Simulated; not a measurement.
# Sm2Cs2Cd2Se6, r2SCAN: a self-consistent calculation at fixed positions

Program: an electronic-structure code (development build), plane waves with its own PAW datasets. The cell matches entry 4313791 of the Crystallography Open Database, at 1.007 times its volume per atom.

## Input

Lengths are in Å, energies in eV and positions fractional. Keys for the starting density, mixing and convergence are left out.

```yaml
crystal:
  lattice:
    - [4.309852, 0.0, 0.0]
    - [2.154926, -7.908646, 0.0]
    - [0.0, 0.0, -11.227969]
  atoms:
    - { symbol: Sm, position: [0.0, 0.0, 0.0] }
    - { symbol: Sm, position: [0.0, 0.0, 0.5] }
    - { symbol: Cs, position: [0.74249, 0.51502, 0.75] }
    - { symbol: Cs, position: [0.25751, 0.48498, 0.25] }
    - { symbol: Cd, position: [0.45927, 0.08146, 0.75] }
    - { symbol: Cd, position: [0.54073, 0.91854, 0.25] }
    - { symbol: Se, position: [0.37827, 0.24346, 0.9512] }
    - { symbol: Se, position: [0.62173, 0.75654, 0.4512] }
    - { symbol: Se, position: [0.62173, 0.75654, 0.0488] }
    - { symbol: Se, position: [0.37827, 0.24346, 0.5488] }
    - { symbol: Se, position: [0.06034, 0.87932, 0.75] }
    - { symbol: Se, position: [0.93966, 0.12068, 0.25] }
kpoints:
  mp_grid: { grid: [4, 3, 2], shift: [0.0, 0.0, 0.0] }
magnetization:
  spin_polarized: false
scf:
  occupations: { method: fermi_dirac, width: 0.068 }
  lower_state_search: standard
hamiltonian:
  pseudopotentials: { kind: paw }
  xc: r2scan
basis:
  ecutwfc: 500
```

## Result

- Free energy: -77301.7364 eV per cell, -6441.8114 eV per atom (its zero depends on the PAW datasets)
- Energy extrapolated to zero smearing: -77301.6178 eV per cell
- Valence electrons: 186
- k-points at the start of the run: 14
- Spin: not polarised

Electrons near each atom are the smooth valence density's integral over a sphere (radii in Å: Sm 1.40, Cs 1.40, Cd 1.40, Se 1.40). The spheres may overlap, only waves up to 11 Å⁻¹ are summed, and the values aren't ionic charges.

| Atom | Electrons |
|---|---|
| Sm 1 | 13.58 |
| Sm 2 | 13.58 |
| Cs 3 | 6.70 |
| Cs 4 | 6.70 |
| Cd 5 | 18.81 |
| Cd 6 | 18.81 |
| Se 7 | 15.09 |
| Se 8 | 15.09 |
| Se 9 | 15.09 |
| Se 10 | 15.09 |
| Se 11 | 15.14 |
| Se 12 | 15.14 |

Long-wave Fourier components of the smooth valence density, as its integral over the cell times exp(-iG·r), in electrons:

| h k l | d, Å | Re | Im |
|---|---|---|---|
| 0 1 0 | 7.909 | 70.6 | 0.00 |
| 0 1 1 | 6.466 | 14.0 | 0.00 |
| 0 1 -1 | 6.466 | -14.0 | 0.00 |
| 0 0 2 | 5.614 | -3.55 | 0.00 |
| 0 1 2 | 4.578 | -12.4 | 0.00 |
| 0 1 -2 | 4.578 | -12.4 | 0.00 |
| 1 0 0 | 4.158 | -22.5 | 0.00 |
| 1 1 0 | 4.158 | -22.5 | 0.00 |
| 0 2 0 | 3.954 | -2.58 | 0.00 |
| 1 0 1 | 3.899 | 18.8 | 0.00 |
| 1 0 -1 | 3.899 | -18.8 | 0.00 |
| 1 1 1 | 3.899 | -18.8 | 0.00 |
| 1 1 -1 | 3.899 | 18.8 | 0.00 |
| 0 2 1 | 3.730 | 4.00 | 0.00 |

This state isn't known to be the ground state.
